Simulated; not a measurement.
# Cu4Cl4O2, PBE +U: a self-consistent calculation at fixed positions

Program: an electronic-structure code (development build), plane waves with its own PAW datasets. The cell matches entry 9004694 of the Crystallography Open Database, at 1.000 times its volume per atom.

## Input

Lengths are in Å, energies in eV and positions fractional. Keys for the starting density, mixing and convergence are left out.

```yaml
crystal:
  lattice:
    - [0.0, 4.79789533, 4.84943937]
    - [3.73411831, 0.0, 4.84943937]
    - [3.73411831, 4.79789533, 0.0]
  atoms:
    - { symbol: Cu, position: [0.5, 0.5, 0.5] }
    - { symbol: Cu, position: [0.5, 0.5, 0.0] }
    - { symbol: Cu, position: [0.0, 0.5, 0.5] }
    - { symbol: Cu, position: [0.5, 0.0, 0.5] }
    - { symbol: Cl, position: [0.32431, 0.32431, 0.92569] }
    - { symbol: Cl, position: [0.92569, 0.92569, 0.32431] }
    - { symbol: Cl, position: [0.67569, 0.67569, 0.07431] }
    - { symbol: Cl, position: [0.07431, 0.07431, 0.67569] }
    - { symbol: O, position: [0.625, 0.625, 0.625] }
    - { symbol: O, position: [0.375, 0.375, 0.375] }
kpoints:
  mp_grid: { grid: [4, 4, 4], shift: [0.0, 0.0, 0.0] }
magnetization:
  spin_polarized: true
scf:
  occupations: { method: fermi_dirac, width: 0.0227 }
hamiltonian:
  pseudopotentials: { kind: paw }
  xc: pbe
  hubbard:
    projectors: all-electron-ortho-atomic
    sites: [{ species: Cu, l: d, u_eff: 4.6 }]
basis:
  ecutwfc: 420
```

## Result

- Free energy: -31950.7536 eV per cell, -3195.0754 eV per atom (its zero depends on the PAW datasets)
- Energy extrapolated to zero smearing: -31950.7536 eV per cell
- Valence electrons: 116
- k-points at the start of the run: 36 (the crystal's symmetry wasn't imposed)
- Spin: collinear
- Total spin moment of the cell: about 0.0 μB

Electrons near each atom are the smooth valence density's integral over a sphere (radii in Å: Cu 1.40, Cl 1.28, O 0.95). The spheres may overlap, only waves up to 11 Å⁻¹ are summed, and the values aren't ionic charges. The spin moments are the program's own, from other spheres that don't overlap.

| Atom | Electrons | Spin moment, μB |
|---|---|---|
| Cu 1 | 18.78 | 0.53 |
| Cu 2 | 18.78 | 0.53 |
| Cu 3 | 18.78 | -0.53 |
| Cu 4 | 18.78 | -0.53 |
| Cl 5 | 6.24 | 0.15 |
| Cl 6 | 6.24 | -0.15 |
| Cl 7 | 6.24 | 0.15 |
| Cl 8 | 6.24 | -0.15 |
| O 9 | 5.67 | 0.00 |
| O 10 | 5.67 | 0.00 |

Long-wave Fourier components of the smooth valence density, as the integral over the cell of the density times exp(-iG·r), in electrons:

| h k l | d, Å | Re | Im |
|---|---|---|---|
| 0 0 1 | 5.037 | -36.7 | 0.00 |
| 0 1 0 | 5.037 | -36.7 | 0.00 |
| 1 0 0 | 5.037 | -36.7 | 0.00 |
| 1 1 1 | 5.037 | 36.7 | 0.00 |
| 0 1 -1 | 3.411 | -3.71 | 0.00 |
| 2 1 1 | 3.411 | 3.71 | 0.00 |
| 1 0 -1 | 2.959 | -2.25 | 0.00 |
| 1 2 1 | 2.959 | 2.25 | 0.00 |
| 1 1 2 | 2.947 | -22.4 | 0.00 |
| 1 -1 0 | 2.947 | 22.4 | 0.00 |
| 1 1 -1 | 2.834 | 14.8 | 0.00 |
| 1 2 0 | 2.834 | -14.8 | 0.00 |
| 2 1 0 | 2.834 | -14.8 | 0.00 |
| 2 2 1 | 2.834 | -14.8 | 0.00 |

This state isn't known to be the ground state.
